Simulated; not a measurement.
# Si2BK2Pb2, r2SCAN: a self-consistent calculation at fixed positions

Program: an electronic-structure code (development build), plane waves with its own PAW datasets. The cell is a known structure type with other elements put in, at an estimated volume. It was generated, and needn't be a real material.

## Input

Lengths are in Å, energies in eV and positions fractional. Keys for the starting density, mixing and convergence are left out.

```yaml
crystal:
  lattice:
    - [2.807375, 4.862513, 0.0]
    - [-2.807375, 4.862513, 0.0]
    - [0.0, 0.0, 7.569441]
  atoms:
    - { symbol: Si, position: [0.0, 0.0, 0.28] }
    - { symbol: Si, position: [0.0, 0.0, 0.72] }
    - { symbol: B, position: [0.0, 0.0, 0.5] }
    - { symbol: K, position: [0.3333, 0.3334, 0.5] }
    - { symbol: K, position: [0.6667, 0.6666, 0.5] }
    - { symbol: Pb, position: [0.3333, 0.3334, 0.0] }
    - { symbol: Pb, position: [0.6667, 0.6666, 0.0] }
kpoints:
  mp_grid: { grid: [4, 4, 3], shift: [0.0, 0.0, 0.5] }
magnetization:
  spin_polarized: false
scf:
  occupations: { method: fermi_dirac }
  lower_state_search: "off"
hamiltonian:
  pseudopotentials: { kind: paw }
  xc: r2scan
basis:
  ecutwfc: 500
```

## Result

- Free energy: -28357.0180 eV per cell, -4051.0026 eV per atom (its zero depends on the PAW datasets)
- Energy extrapolated to zero smearing: -28356.9609 eV per cell
- Valence electrons: 57
- k-points at the start of the run: 14
- Spin: not polarised

Electrons near each atom are the smooth valence density's integral over a sphere (radii in Å: Si 1.40, B 1.15, K 1.40, Pb 1.40). The spheres may overlap, only waves up to 11 Å⁻¹ are summed, and the values aren't ionic charges.

| Atom | Electrons |
|---|---|
| Si 1 | 3.47 |
| Si 2 | 3.47 |
| B 3 | 3.43 |
| K 4 | 7.85 |
| K 5 | 7.85 |
| Pb 6 | 11.90 |
| Pb 7 | 11.90 |

Long-wave Fourier components of the smooth valence density, as its integral over the cell times exp(-iG·r), in electrons:

| h k l | d, Å | Re | Im |
|---|---|---|---|
| 0 0 1 | 7.569 | 5.14 | 0.00 |
| 0 1 0 | 4.862 | -10.0 | 0.00 |
| 1 0 0 | 4.862 | -9.99 | 0.00 |
| 1 1 0 | 4.862 | -9.99 | 0.00 |
| 0 1 1 | 4.091 | -6.32 | 0.00 |
| 0 1 -1 | 4.091 | -6.32 | 0.00 |
| 1 0 1 | 4.091 | -6.31 | 0.00 |
| 1 0 -1 | 4.091 | -6.31 | 0.00 |
| 1 1 1 | 4.091 | -6.31 | 0.00 |
| 1 1 -1 | 4.091 | -6.31 | 0.00 |
| 0 0 2 | 3.785 | 29.1 | 0.00 |
| 0 1 2 | 2.987 | -12.7 | 0.00 |
| 0 1 -2 | 2.987 | -12.7 | 0.00 |
| 1 0 2 | 2.987 | -12.7 | 0.00 |

This state isn't known to be the ground state.
